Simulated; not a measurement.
# GdCuGa3, PBE: a self-consistent calculation at fixed positions

Program: an electronic-structure code (development build), plane waves with its own PAW datasets. The cell matches entry 4344617 of the Crystallography Open Database, at 1.009 times its volume per atom.

## Input

Lengths are in Å, energies in eV and positions fractional. Keys for the starting density, mixing and convergence are left out.

```yaml
crystal:
  lattice:
    - [-2.06587272, 2.06587272, 5.28264569]
    - [2.06587272, -2.06587272, 5.28264569]
    - [2.06587272, 2.06587272, -5.28264569]
  atoms:
    - { symbol: Gd, position: [0.11609, 0.11609, 0.0] }
    - { symbol: Cu, position: [0.5141, 0.5141, 0.0] }
    - { symbol: Ga, position: [0.86627, 0.36627, 0.5] }
    - { symbol: Ga, position: [0.36627, 0.86627, 0.5] }
    - { symbol: Ga, position: [0.7359, 0.7359, 0.0] }
kpoints:
  mp_grid: { grid: [5, 5, 6], shift: [0.5, 0.5, 0.5] }
magnetization:
  spin_polarized: true
scf:
  occupations: { method: fermi_dirac }
hamiltonian:
  pseudopotentials: { kind: paw }
  xc: pbe
basis:
  ecutwfc: 420
```

## Result

- Free energy: -27308.6682 eV per cell, -5461.7336 eV per atom (its zero depends on the PAW datasets)
- Energy extrapolated to zero smearing: -27308.6322 eV per cell
- Valence electrons: 76
- k-points at the start of the run: 45
- Spin: collinear
- Total spin moment of the cell: about 7.0 μB

Electrons near each atom are the smooth valence density's integral over a sphere (radii in Å: Gd 1.40, Cu 1.40, Ga 1.40). The spheres may overlap, only waves up to 11 Å⁻¹ are summed, and the values aren't ionic charges. The spin moments are the program's own, from other spheres that don't overlap.

| Atom | Electrons | Spin moment, μB |
|---|---|---|
| Gd 1 | 15.79 | 6.94 |
| Cu 2 | 18.74 | 0.00 |
| Ga 3 | 12.20 | -0.01 |
| Ga 4 | 12.20 | -0.01 |
| Ga 5 | 12.43 | -0.01 |

Long-wave Fourier components of the smooth valence density, as its integral over the cell times exp(-iG·r), in electrons:

| h k l | d, Å | Re | Im |
|---|---|---|---|
| 1 1 -1 | 5.283 | 5.03 | 2.95 |
| 0 1 0 | 3.848 | -7.60 | 3.34 |
| 0 1 -1 | 3.848 | -7.60 | 3.34 |
| 1 0 0 | 3.848 | -7.60 | 3.34 |
| 1 0 -1 | 3.848 | -7.60 | 3.34 |
| 0 0 1 | 2.922 | 15.5 | 0.00 |
| 1 -1 0 | 2.922 | 15.5 | 0.00 |
| 1 2 -2 | 2.680 | -16.5 | -12.2 |
| 1 2 -1 | 2.680 | -16.5 | -12.2 |
| 2 1 -2 | 2.680 | -16.5 | -12.2 |
| 2 1 -1 | 2.680 | -16.5 | -12.2 |
| 2 2 -2 | 2.641 | -4.68 | -7.55 |
| 0 2 -1 | 2.557 | 7.84 | -29.1 |
| 1 1 0 | 2.557 | 7.84 | -29.1 |

This state isn't known to be the ground state.
